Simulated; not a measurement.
# Hf2Ge2Te2, PBE: a self-consistent calculation at fixed positions

Program: an electronic-structure code (development build), plane waves with its own PAW datasets. The cell is a known structure type with other elements put in, then strained and with its atoms displaced. It was generated, and needn't be a real material.

## Input

Lengths are in Å, energies in eV and positions fractional. Keys for the starting density, mixing and convergence are left out.

```yaml
crystal:
  lattice:
    - [3.63782, -0.005526, -0.006579]
    - [-0.005526, 3.625502, 0.002213]
    - [-0.017441, 0.005867, 9.63671]
  atoms:
    - { symbol: Hf, position: [0.982832, 0.509637, 0.219742] }
    - { symbol: Hf, position: [0.495557, 0.014379, 0.780957] }
    - { symbol: Ge, position: [0.988716, 0.998752, 0.001572] }
    - { symbol: Ge, position: [0.495825, 0.48769, 0.00161] }
    - { symbol: Te, position: [0.994623, 0.500138, 0.642713] }
    - { symbol: Te, position: [0.494038, 0.985908, 0.354999] }
kpoints:
  mp_grid: { grid: [5, 5, 2], shift: [0.0, 0.5, 0.5] }
magnetization:
  spin_polarized: false
scf:
  occupations: { method: methfessel_paxton, width: 0.0835 }
  lower_state_search: "off"
hamiltonian:
  pseudopotentials: { kind: paw }
  xc: pbe
basis:
  ecutwfc: 420
```

## Result

- Free energy: -53996.1906 eV per cell, -8999.3651 eV per atom (its zero depends on the PAW datasets)
- Energy extrapolated to zero smearing: -53996.1902 eV per cell
- Valence electrons: 112
- k-points at the start of the run: 25
- Spin: not polarised

Electrons near each atom are the smooth valence density's integral over a sphere (radii in Å: Hf 1.40, Ge 1.40, Te 1.40). The spheres may overlap, only waves up to 11 Å⁻¹ are summed, and the values aren't ionic charges.

| Atom | Electrons |
|---|---|
| Hf 1 | 24.07 |
| Hf 2 | 24.03 |
| Ge 3 | 13.36 |
| Ge 4 | 13.37 |
| Te 5 | 14.27 |
| Te 6 | 14.29 |

Long-wave Fourier components of the smooth valence density, as its integral over the cell times exp(-iG·r), in electrons:

| h k l | d, Å | Re | Im |
|---|---|---|---|
| 0 0 1 | 9.637 | 17.7 | -0.42 |
| 0 0 2 | 4.818 | -22.6 | -0.39 |
| 1 0 0 | 3.638 | -0.12 | 2.00 |
| 0 1 0 | 3.626 | -0.06 | -0.35 |
| 1 0 -1 | 3.407 | -2.16 | 21.0 |
| 1 0 1 | 3.399 | 1.68 | -19.5 |
| 0 1 1 | 3.395 | 3.75 | 18.9 |
| 0 1 -1 | 3.392 | -3.27 | -21.7 |
| 0 0 3 | 3.212 | 18.2 | -0.08 |
| 1 0 -2 | 2.908 | -1.25 | 29.8 |
| 0 1 2 | 2.899 | 0.05 | 30.1 |
| 1 0 2 | 2.898 | 1.76 | -31.4 |
| 0 1 -2 | 2.895 | -0.29 | -30.9 |
| 1 -1 0 | 2.572 | -29.2 | -4.21 |

This state isn't known to be the ground state.
